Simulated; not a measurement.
# I6PdCs2, r2SCAN +U: a self-consistent calculation at fixed positions

Program: an electronic-structure code (development build), plane waves with its own PAW datasets. The cell is a known structure type with other elements put in, then strained and with its atoms displaced. It was generated, and needn't be a real material.

## Input

Lengths are in Å, energies in eV and positions fractional. Keys for the starting density, mixing and convergence are left out.

```yaml
crystal:
  lattice:
    - [-0.104267, 5.43175, 5.288029]
    - [5.257391, -0.076439, 5.260201]
    - [5.345517, 5.492049, -0.164566]
  atoms:
    - { symbol: I, position: [0.768502, 0.263171, 0.2338] }
    - { symbol: I, position: [0.266076, 0.780499, 0.193507] }
    - { symbol: I, position: [0.208063, 0.781693, 0.762268] }
    - { symbol: I, position: [0.761043, 0.215996, 0.764864] }
    - { symbol: I, position: [0.238013, 0.235799, 0.770574] }
    - { symbol: I, position: [0.78949, 0.720511, 0.262297] }
    - { symbol: Pd, position: [0.965466, 0.011079, 0.001389] }
    - { symbol: Cs, position: [0.288656, 0.235689, 0.215843] }
    - { symbol: Cs, position: [0.792668, 0.745214, 0.759099] }
kpoints:
  mp_grid: { grid: [3, 3, 3], shift: [0.5, 0.5, 0.5] }
magnetization:
  spin_polarized: false
scf:
  occupations: { method: fermi_dirac, width: 0.0355 }
  lower_state_search: "off"
hamiltonian:
  pseudopotentials: { kind: paw }
  xc: r2scan
  hubbard:
    projectors: all-electron-ortho-atomic
    sites: [{ species: Pd, l: d, u_eff: 2.8 }]
basis:
  ecutwfc: 500
```

## Result

- Free energy: -63531.0431 eV per cell, -7059.0048 eV per atom (its zero depends on the PAW datasets)
- Energy extrapolated to zero smearing: -63531.0417 eV per cell
- Valence electrons: 138
- k-points at the start of the run: 14
- Spin: not polarised

Electrons near each atom are the smooth valence density's integral over a sphere (radii in Å: I 1.40, Pd 1.40, Cs 1.40). The spheres may overlap, only waves up to 11 Å⁻¹ are summed, and the values aren't ionic charges.

| Atom | Electrons |
|---|---|
| I 1 | 15.14 |
| I 2 | 15.12 |
| I 3 | 15.19 |
| I 4 | 15.23 |
| I 5 | 15.12 |
| I 6 | 15.15 |
| Pd 7 | 17.68 |
| Cs 8 | 6.71 |
| Cs 9 | 6.73 |

Eigenvalues of the Hubbard occupation matrices (for one spin):

- Pd 7 4d: 0.78 0.79 0.99 0.99 0.99

Long-wave Fourier components of the smooth valence density, as its integral over the cell times exp(-iG·r), in electrons:

| h k l | d, Å | Re | Im |
|---|---|---|---|
| 0 0 1 | 6.359 | 28.0 | 0.80 |
| 1 0 0 | 6.267 | 25.7 | 3.43 |
| 0 1 0 | 6.218 | 22.7 | -1.44 |
| 1 1 1 | 6.103 | 15.0 | 2.36 |
| 1 0 1 | 5.499 | 31.2 | 1.24 |
| 1 1 0 | 5.353 | 30.6 | -0.71 |
| 0 1 1 | 5.351 | 31.8 | 5.66 |
| 0 1 -1 | 3.885 | 0.74 | -7.89 |
| 1 0 -1 | 3.854 | -2.66 | -6.71 |
| 1 -1 0 | 3.842 | -2.30 | -6.84 |
| 1 1 2 | 3.828 | -1.83 | -5.63 |
| 2 1 1 | 3.788 | -3.32 | 5.96 |
| 1 2 1 | 3.718 | -2.34 | 4.65 |
| 1 0 2 | 3.331 | -1.37 | 1.63 |

This state isn't known to be the ground state.
